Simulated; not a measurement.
# Bi4Co3, PBE: a self-consistent calculation at fixed positions

Program: an electronic-structure code (development build), plane waves with its own PAW datasets. The cell is disordered. It was generated, and needn't be a real material.

## Input

Lengths are in Å, energies in eV and positions fractional. Keys for the starting density, mixing and convergence are left out.

```yaml
crystal:
  lattice:
    - [5.312227, -0.753754, -0.294161]
    - [-0.695361, 6.00472, 0.081344]
    - [-0.657401, 1.354125, 5.822488]
  atoms:
    - { symbol: Bi, position: [0.71362, 0.728714, 0.127891] }
    - { symbol: Bi, position: [0.084245, 0.341783, 0.335386] }
    - { symbol: Bi, position: [0.500352, 0.085362, 0.65634] }
    - { symbol: Bi, position: [0.967879, 0.736925, 0.635457] }
    - { symbol: Co, position: [0.5268, 0.217309, 0.150261] }
    - { symbol: Co, position: [0.049955, 0.136935, 0.862616] }
    - { symbol: Co, position: [0.430348, 0.535178, 0.721458] }
kpoints:
  mp_grid: { grid: [4, 3, 3], shift: [0.0, 0.0, 0.5] }
magnetization:
  spin_polarized: false
scf:
  occupations: { method: fermi_dirac }
  lower_state_search: "off"
hamiltonian:
  pseudopotentials: { kind: paw }
  xc: pbe
basis:
  ecutwfc: 420
```

## Result

- Free energy: -64959.3788 eV per cell, -9279.9113 eV per atom (its zero depends on the PAW datasets)
- Energy extrapolated to zero smearing: -64959.1503 eV per cell
- Valence electrons: 111
- k-points at the start of the run: 19
- Spin: not polarised

Electrons near each atom are the smooth valence density's integral over a sphere (radii in Å: Bi 1.40, Co 1.39). The spheres may overlap, only waves up to 11 Å⁻¹ are summed, and the values aren't ionic charges.

| Atom | Electrons |
|---|---|
| Bi 1 | 12.75 |
| Bi 2 | 12.75 |
| Bi 3 | 12.79 |
| Bi 4 | 12.78 |
| Co 5 | 16.11 |
| Co 6 | 16.16 |
| Co 7 | 16.21 |

Long-wave Fourier components of the smooth valence density, as its integral over the cell times exp(-iG·r), in electrons:

| h k l | d, Å | Re | Im |
|---|---|---|---|
| 0 0 1 | 5.768 | 3.81 | 14.6 |
| 0 1 0 | 5.716 | -0.66 | -15.7 |
| 1 0 0 | 5.148 | -7.09 | -0.75 |
| 0 1 1 | 4.571 | -2.04 | -4.04 |
| 1 -1 0 | 4.318 | 20.8 | -1.44 |
| 1 0 -1 | 4.135 | -16.7 | 5.81 |
| 1 -1 -1 | 4.030 | 17.8 | -10.8 |
| 0 1 -1 | 3.689 | 16.7 | -11.1 |
| 1 0 1 | 3.602 | 8.14 | 9.42 |
| 1 1 0 | 3.470 | -8.91 | 10.0 |
| 1 -1 1 | 3.075 | 6.16 | 11.4 |
| 1 1 1 | 3.020 | 6.69 | 12.2 |
| 1 1 -1 | 2.928 | 1.91 | -27.7 |
| 0 0 2 | 2.884 | -25.1 | -19.1 |

This state isn't known to be the ground state.
